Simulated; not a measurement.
# O6C2Sc2, r2SCAN: a self-consistent calculation at fixed positions

Program: an electronic-structure code (development build), plane waves with its own PAW datasets. The cell is a known structure type with other elements put in, then strained and with its atoms displaced. It was generated, and needn't be a real material.

## Input

Lengths are in Å, energies in eV and positions fractional. Keys for the starting density, mixing and convergence are left out.

```yaml
crystal:
  lattice:
    - [4.911713, 0.020927, -0.09736]
    - [-2.437733, 4.201135, 0.055312]
    - [-2.554134, 1.401608, 5.014402]
  atoms:
    - { symbol: O, position: [0.94544, 0.760916, 0.73229] }
    - { symbol: O, position: [0.22578, 0.442035, 0.750284] }
    - { symbol: O, position: [0.524513, 0.019611, 0.753547] }
    - { symbol: O, position: [0.05075, 0.256258, 0.247407] }
    - { symbol: O, position: [0.749396, 0.52404, 0.234511] }
    - { symbol: O, position: [0.440997, 0.946436, 0.253586] }
    - { symbol: C, position: [0.237524, 0.743585, 0.750946] }
    - { symbol: C, position: [0.719557, 0.258314, 0.240265] }
    - { symbol: Sc, position: [0.991199, 0.006039, 0.998826] }
    - { symbol: Sc, position: [0.491962, 0.488886, 0.499957] }
kpoints:
  mp_grid: { grid: [5, 5, 4], shift: [0.5, 0.0, 0.0] }
magnetization:
  spin_polarized: false
scf:
  occupations: { method: methfessel_paxton, width: 0.0961 }
  lower_state_search: "off"
hamiltonian:
  pseudopotentials: { kind: paw }
  xc: r2scan
basis:
  ecutwfc: 500
```

## Result

- Free energy: -8199.2688 eV per cell, -819.9269 eV per atom (its zero depends on the PAW datasets)
- Energy extrapolated to zero smearing: -8199.2685 eV per cell
- Valence electrons: 66
- k-points at the start of the run: 51
- Spin: not polarised

Electrons near each atom are the smooth valence density's integral over a sphere (radii in Å: O 0.95, C 1.06, Sc 1.40). The spheres may overlap, only waves up to 11 Å⁻¹ are summed, and the values aren't ionic charges.

| Atom | Electrons |
|---|---|
| O 1 | 5.85 |
| O 2 | 5.84 |
| O 3 | 5.92 |
| O 4 | 5.75 |
| O 5 | 6.12 |
| O 6 | 5.84 |
| C 7 | 4.77 |
| C 8 | 5.04 |
| Sc 9 | 9.93 |
| Sc 10 | 9.83 |

Long-wave Fourier components of the smooth valence density, as its integral over the cell times exp(-iG·r), in electrons:

| h k l | d, Å | Re | Im |
|---|---|---|---|
| 0 0 1 | 4.960 | 0.24 | 0.10 |
| 1 -1 -1 | 4.104 | 0.91 | 0.07 |
| 1 0 0 | 4.057 | 0.36 | -0.98 |
| 0 1 0 | 4.049 | 0.02 | -0.84 |
| 1 0 -1 | 3.750 | 5.15 | 0.10 |
| 0 1 1 | 3.671 | 3.83 | 0.55 |
| 1 -1 0 | 3.617 | 4.81 | 0.08 |
| 1 -1 -2 | 2.845 | 21.5 | 1.29 |
| 0 1 -1 | 2.783 | 19.3 | -1.39 |
| 1 0 1 | 2.756 | 18.2 | 1.85 |
| 0 0 2 | 2.480 | -15.3 | -1.45 |
| 1 0 -2 | 2.479 | -1.49 | 1.93 |
| 2 -1 -1 | 2.454 | 4.63 | 1.29 |
| 1 1 0 | 2.446 | 2.06 | -0.69 |

This state isn't known to be the ground state.
